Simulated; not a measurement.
# F8Li4Cs4, a composed functional: a self-consistent calculation at fixed positions

Program: an electronic-structure code (development build), plane waves with its own PAW datasets. The cell is strained, with displaced atoms. It was generated, and needn't be a real material.

## Input

Lengths are in Å, energies in eV and positions fractional. Keys for the starting density, mixing and convergence are left out.

```yaml
crystal:
  lattice:
    - [6.084265, -0.037372, -0.012986]
    - [3.078323, -5.786767, -0.113116]
    - [0.134742, -0.150563, -8.199477]
  atoms:
    - { symbol: F, position: [0.662912, 0.685018, 0.756751] }
    - { symbol: F, position: [0.33397, 0.321667, 0.244275] }
    - { symbol: Li, position: [0.46518, 0.582945, 0.627383] }
    - { symbol: Li, position: [0.957753, 0.573788, 0.861305] }
    - { symbol: Li, position: [0.532616, 0.418627, 0.34804] }
    - { symbol: Li, position: [0.037492, 0.416279, 0.140531] }
    - { symbol: Cs, position: [0.664519, 0.172623, 0.931556] }
    - { symbol: Cs, position: [0.145921, 0.179095, 0.564672] }
    - { symbol: Cs, position: [0.331166, 0.820838, 0.079892] }
    - { symbol: Cs, position: [0.842957, 0.826833, 0.425988] }
    - { symbol: F, position: [0.15434, 0.701075, 0.746416] }
    - { symbol: F, position: [0.833897, 0.315808, 0.252566] }
    - { symbol: F, position: [0.608386, 0.283632, 0.569069] }
    - { symbol: F, position: [0.115568, 0.287638, 0.912908] }
    - { symbol: F, position: [0.407223, 0.713264, 0.428596] }
    - { symbol: F, position: [0.891606, 0.714037, 0.068502] }
kpoints:
  mp_grid: { grid: [4, 3, 3], shift: [0.0, 0.5, 0.5] }
magnetization:
  spin_polarized: false
scf:
  occupations: { method: fermi_dirac }
  lower_state_search: "off"
hamiltonian:
  pseudopotentials: { kind: paw }
  xc: { exchange: rpw86, correlation: vwn5 }
basis:
  ecutwfc: 420
```

## Result

- Free energy: -30615.5650 eV per cell, -1913.4728 eV per atom (its zero depends on the PAW datasets)
- Energy extrapolated to zero smearing: -30615.5650 eV per cell
- Valence electrons: 104
- k-points at the start of the run: 19
- Spin: not polarised

Electrons near each atom are the smooth valence density's integral over a sphere (radii in Å: F 0.96, Li 1.40, Cs 1.40). The spheres may overlap, only waves up to 11 Å⁻¹ are summed, and the values aren't ionic charges.

| Atom | Electrons |
|---|---|
| F 1 | 6.71 |
| F 2 | 6.72 |
| Li 3 | 4.21 |
| Li 4 | 4.60 |
| Li 5 | 4.22 |
| Li 6 | 4.15 |
| Cs 7 | 6.69 |
| Cs 8 | 6.70 |
| Cs 9 | 6.69 |
| Cs 10 | 6.69 |
| F 11 | 6.70 |
| F 12 | 6.72 |
| F 13 | 6.73 |
| F 14 | 6.74 |
| F 15 | 6.75 |
| F 16 | 6.74 |

Long-wave Fourier components of the smooth valence density, as its integral over the cell times exp(-iG·r), in electrons:

| h k l | d, Å | Re | Im |
|---|---|---|---|
| 0 0 1 | 8.195 | -0.23 | -0.47 |
| 0 1 0 | 5.765 | -13.5 | 0.28 |
| 1 1 0 | 5.406 | 0.69 | -0.20 |
| 1 0 0 | 5.354 | 0.66 | 0.70 |
| 0 1 1 | 4.799 | -7.75 | 1.03 |
| 0 1 -1 | 4.636 | 7.34 | -0.31 |
| 1 1 1 | 4.584 | -13.8 | 0.34 |
| 1 0 -1 | 4.484 | 13.2 | -1.48 |
| 1 0 1 | 4.480 | 13.0 | 0.95 |
| 1 1 -1 | 4.445 | -14.8 | 2.05 |
| 0 0 2 | 4.098 | 0.07 | 0.80 |
| 0 1 2 | 3.399 | 11.9 | 0.11 |
| 1 1 2 | 3.319 | 1.26 | -1.04 |
| 0 1 -2 | 3.283 | 10.6 | 0.43 |

This state isn't known to be the ground state.
